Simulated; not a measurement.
# Pb2Tl4Hf2P8, r2SCAN: a self-consistent calculation at fixed positions

Program: an electronic-structure code (development build), plane waves with its own PAW datasets. The cell is a known structure type with other elements put in, at an estimated volume. It was generated, and needn't be a real material.

## Input

Lengths are in Å, energies in eV and positions fractional. Keys for the starting density, mixing and convergence are left out.

```yaml
crystal:
  lattice:
    - [0.0, 7.988621, 0.0]
    - [7.519035, -3.994311, 0.0]
    - [2.153873, 0.0, -6.212662]
  atoms:
    - { symbol: Pb, position: [0.62245, 0.0, 0.75] }
    - { symbol: Pb, position: [0.37755, 0.0, 0.25] }
    - { symbol: Tl, position: [0.62211, 0.4962, 0.77141] }
    - { symbol: Tl, position: [0.12591, 0.5038, 0.72859] }
    - { symbol: Tl, position: [0.37789, 0.5038, 0.22859] }
    - { symbol: Tl, position: [0.87409, 0.4962, 0.27141] }
    - { symbol: Hf, position: [0.12311, 0.0, 0.75] }
    - { symbol: Hf, position: [0.87689, 0.0, 0.25] }
    - { symbol: P, position: [0.20173, 0.19744, 0.99644] }
    - { symbol: P, position: [0.00429, 0.80256, 0.50356] }
    - { symbol: P, position: [0.79827, 0.80256, 0.00356] }
    - { symbol: P, position: [0.99571, 0.19744, 0.49644] }
    - { symbol: P, position: [0.45103, 0.21746, 0.5331] }
    - { symbol: P, position: [0.23357, 0.78254, 0.9669] }
    - { symbol: P, position: [0.54897, 0.78254, 0.4669] }
    - { symbol: P, position: [0.76643, 0.21746, 0.0331] }
kpoints:
  mp_grid: { grid: [3, 3, 3], shift: [0.0, 0.5, 0.5] }
magnetization:
  spin_polarized: false
scf:
  occupations: { method: fermi_dirac, width: 0.0698 }
  lower_state_search: "off"
hamiltonian:
  pseudopotentials: { kind: paw }
  xc: r2scan
basis:
  ecutwfc: 500
```

## Result

- Free energy: -107216.1810 eV per cell, -6701.0113 eV per atom (its zero depends on the PAW datasets)
- Energy extrapolated to zero smearing: -107216.0989 eV per cell
- Valence electrons: 172
- k-points at the start of the run: 10
- Spin: not polarised

Electrons near each atom are the smooth valence density's integral over a sphere (radii in Å: Pb 1.40, Tl 1.40, Hf 1.40, P 1.39). The spheres may overlap, only waves up to 11 Å⁻¹ are summed, and the values aren't ionic charges.

| Atom | Electrons |
|---|---|
| Pb 1 | 11.97 |
| Pb 2 | 11.97 |
| Tl 3 | 11.20 |
| Tl 4 | 11.20 |
| Tl 5 | 11.20 |
| Tl 6 | 11.20 |
| Hf 7 | 24.21 |
| Hf 8 | 24.21 |
| P 9 | 4.50 |
| P 10 | 4.50 |
| P 11 | 4.50 |
| P 12 | 4.50 |
| P 13 | 4.41 |
| P 14 | 4.41 |
| P 15 | 4.41 |
| P 16 | 4.41 |

Long-wave Fourier components of the smooth valence density, as its integral over the cell times exp(-iG·r), in electrons:

| h k l | d, Å | Re | Im |
|---|---|---|---|
| 0 1 0 | 7.104 | 35.5 | 0.00 |
| 1 0 0 | 6.963 | 19.9 | 0.00 |
| 1 -1 0 | 6.963 | 19.9 | 0.00 |
| 1 0 1 | 5.057 | 16.7 | 0.00 |
| 1 -1 -1 | 5.057 | -16.7 | 0.00 |
| 1 0 -1 | 4.305 | -19.0 | 0.00 |
| 1 -1 1 | 4.305 | 19.0 | 0.00 |
| 1 1 0 | 4.074 | 16.6 | 0.00 |
| 1 -2 0 | 4.074 | 16.6 | 0.00 |
| 2 -1 0 | 3.994 | -0.29 | 0.00 |
| 1 1 1 | 3.956 | 18.3 | 0.00 |
| 1 -2 -1 | 3.956 | -18.3 | 0.00 |
| 0 2 0 | 3.552 | 71.4 | 0.00 |
| 2 0 0 | 3.482 | 1.89 | 0.00 |

This state isn't known to be the ground state.
